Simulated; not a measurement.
# Sr2Ga2H2Si2, PBE: a self-consistent calculation at fixed positions

Program: an electronic-structure code (development build), plane waves with its own PAW datasets. The cell is strained, with displaced atoms. It was generated, and needn't be a real material.

## Input

Lengths are in Å, energies in eV and positions fractional. Keys for the starting density, mixing and convergence are left out.

```yaml
crystal:
  lattice:
    - [6.225643, 3.60675, 0.02195]
    - [-2.046784, 3.557507, -0.017505]
    - [0.023564, -0.01054, 4.9324]
  atoms:
    - { symbol: Sr, position: [0.973522, 0.002638, 0.996347] }
    - { symbol: Sr, position: [0.507054, 0.507293, 0.979011] }
    - { symbol: Ga, position: [0.314788, 0.981299, 0.553039] }
    - { symbol: Ga, position: [0.837809, 0.498905, 0.529427] }
    - { symbol: H, position: [0.358332, 0.017024, 0.880431] }
    - { symbol: H, position: [0.828841, 0.484847, 0.907489] }
    - { symbol: Si, position: [0.182243, 0.499388, 0.45283] }
    - { symbol: Si, position: [0.65703, 0.976338, 0.457678] }
kpoints:
  mp_grid: { grid: [3, 5, 4], shift: [0.5, 0.5, 0.5] }
magnetization:
  spin_polarized: false
scf:
  occupations: { method: fermi_dirac }
  lower_state_search: "off"
hamiltonian:
  pseudopotentials: { kind: paw }
  xc: pbe
basis:
  ecutwfc: 420
```

## Result

- Free energy: -15960.6691 eV per cell, -1995.0836 eV per atom (its zero depends on the PAW datasets)
- Energy extrapolated to zero smearing: -15960.6675 eV per cell
- Valence electrons: 56
- k-points at the start of the run: 30
- Spin: not polarised

Electrons near each atom are the smooth valence density's integral over a sphere (radii in Å: Sr 1.40, Ga 1.40, H 0.66, Si 1.40). The spheres may overlap, only waves up to 11 Å⁻¹ are summed, and the values aren't ionic charges.

| Atom | Electrons |
|---|---|
| Sr 1 | 8.08 |
| Sr 2 | 8.11 |
| Ga 3 | 12.46 |
| Ga 4 | 12.22 |
| H 5 | 0.70 |
| H 6 | 0.69 |
| Si 7 | 3.46 |
| Si 8 | 3.39 |

Long-wave Fourier components of the smooth valence density, as its integral over the cell times exp(-iG·r), in electrons:

| h k l | d, Å | Re | Im |
|---|---|---|---|
| 1 0 0 | 7.195 | 0.82 | 0.84 |
| 0 0 1 | 4.932 | -10.8 | 6.42 |
| 0 1 0 | 4.104 | -0.11 | 1.49 |
| 1 0 1 | 4.080 | 0.10 | 0.79 |
| 1 0 -1 | 4.056 | -2.67 | 3.02 |
| 2 0 0 | 3.597 | -2.95 | 16.0 |
| 1 1 0 | 3.570 | 0.26 | -16.1 |
| 1 -1 0 | 3.560 | -1.57 | -14.2 |
| 0 1 -1 | 3.168 | 0.58 | -2.06 |
| 0 1 1 | 3.142 | 0.12 | -0.22 |
| 2 0 1 | 2.915 | 14.1 | -12.3 |
| 1 -1 1 | 2.901 | 23.0 | 11.0 |
| 2 0 -1 | 2.898 | 23.7 | -8.24 |
| 1 1 -1 | 2.898 | 10.7 | 14.5 |

This state isn't known to be the ground state.
